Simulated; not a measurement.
# S4Ni3, r2SCAN: a self-consistent calculation at fixed positions

Program: an electronic-structure code (development build), plane waves with its own PAW datasets. The cell is a known structure type with other elements put in, then strained and with its atoms displaced. It was generated, and needn't be a real material.

## Input

Lengths are in Å, energies in eV and positions fractional. Keys for the starting density, mixing and convergence are left out.

```yaml
crystal:
  lattice:
    - [0.007569, 3.419195, 0.012465]
    - [5.725879, -1.696961, 0.072185]
    - [2.816038, -0.012296, -5.208406]
  atoms:
    - { symbol: S, position: [0.553889, 0.231386, 0.029416] }
    - { symbol: S, position: [0.375893, 0.74663, 0.98487] }
    - { symbol: S, position: [0.145411, 0.304141, 0.540153] }
    - { symbol: S, position: [0.903666, 0.772566, 0.436123] }
    - { symbol: Ni, position: [0.601463, 0.006279, 0.507061] }
    - { symbol: Ni, position: [0.793179, 0.501048, 0.208271] }
    - { symbol: Ni, position: [0.228881, 0.524288, 0.717203] }
kpoints:
  mp_grid: { grid: [6, 4, 4], shift: [0.5, 0.0, 0.5] }
magnetization:
  spin_polarized: false
scf:
  occupations: { method: cold, width: 0.0386 }
  lower_state_search: "off"
hamiltonian:
  pseudopotentials: { kind: paw }
  xc: r2scan
basis:
  ecutwfc: 500
```

## Result

- Free energy: -21160.1713 eV per cell, -3022.8816 eV per atom (its zero depends on the PAW datasets)
- Energy extrapolated to zero smearing: -21160.1712 eV per cell
- Valence electrons: 78
- k-points at the start of the run: 48
- Spin: not polarised

Electrons near each atom are the smooth valence density's integral over a sphere (radii in Å: S 1.32, Ni 1.38). The spheres may overlap, only waves up to 11 Å⁻¹ are summed, and the values aren't ionic charges.

| Atom | Electrons |
|---|---|
| S 1 | 5.24 |
| S 2 | 5.38 |
| S 3 | 5.64 |
| S 4 | 5.48 |
| Ni 5 | 17.83 |
| Ni 6 | 18.02 |
| Ni 7 | 18.15 |

Long-wave Fourier components of the smooth valence density, as its integral over the cell times exp(-iG·r), in electrons:

| h k l | d, Å | Re | Im |
|---|---|---|---|
| 0 0 1 | 5.246 | -14.8 | -0.10 |
| 0 1 0 | 5.077 | -16.3 | 2.13 |
| 0 1 1 | 4.980 | -16.4 | 0.21 |
| 1 0 0 | 3.248 | -6.24 | 6.30 |
| 1 -1 0 | 3.233 | -18.9 | 7.73 |
| 0 1 -1 | 3.016 | -12.6 | 0.01 |
| 1 -1 -1 | 2.964 | 32.7 | -13.3 |
| 0 1 2 | 2.955 | 33.6 | 8.79 |
| 1 0 1 | 2.955 | 30.6 | -4.62 |
| 0 2 1 | 2.864 | -9.56 | -0.12 |
| 0 0 2 | 2.623 | -3.00 | -12.5 |
| 1 0 -1 | 2.602 | -19.7 | 0.17 |
| 1 -1 1 | 2.580 | -19.2 | -14.3 |
| 0 2 0 | 2.539 | 29.9 | -3.70 |

This state isn't known to be the ground state.
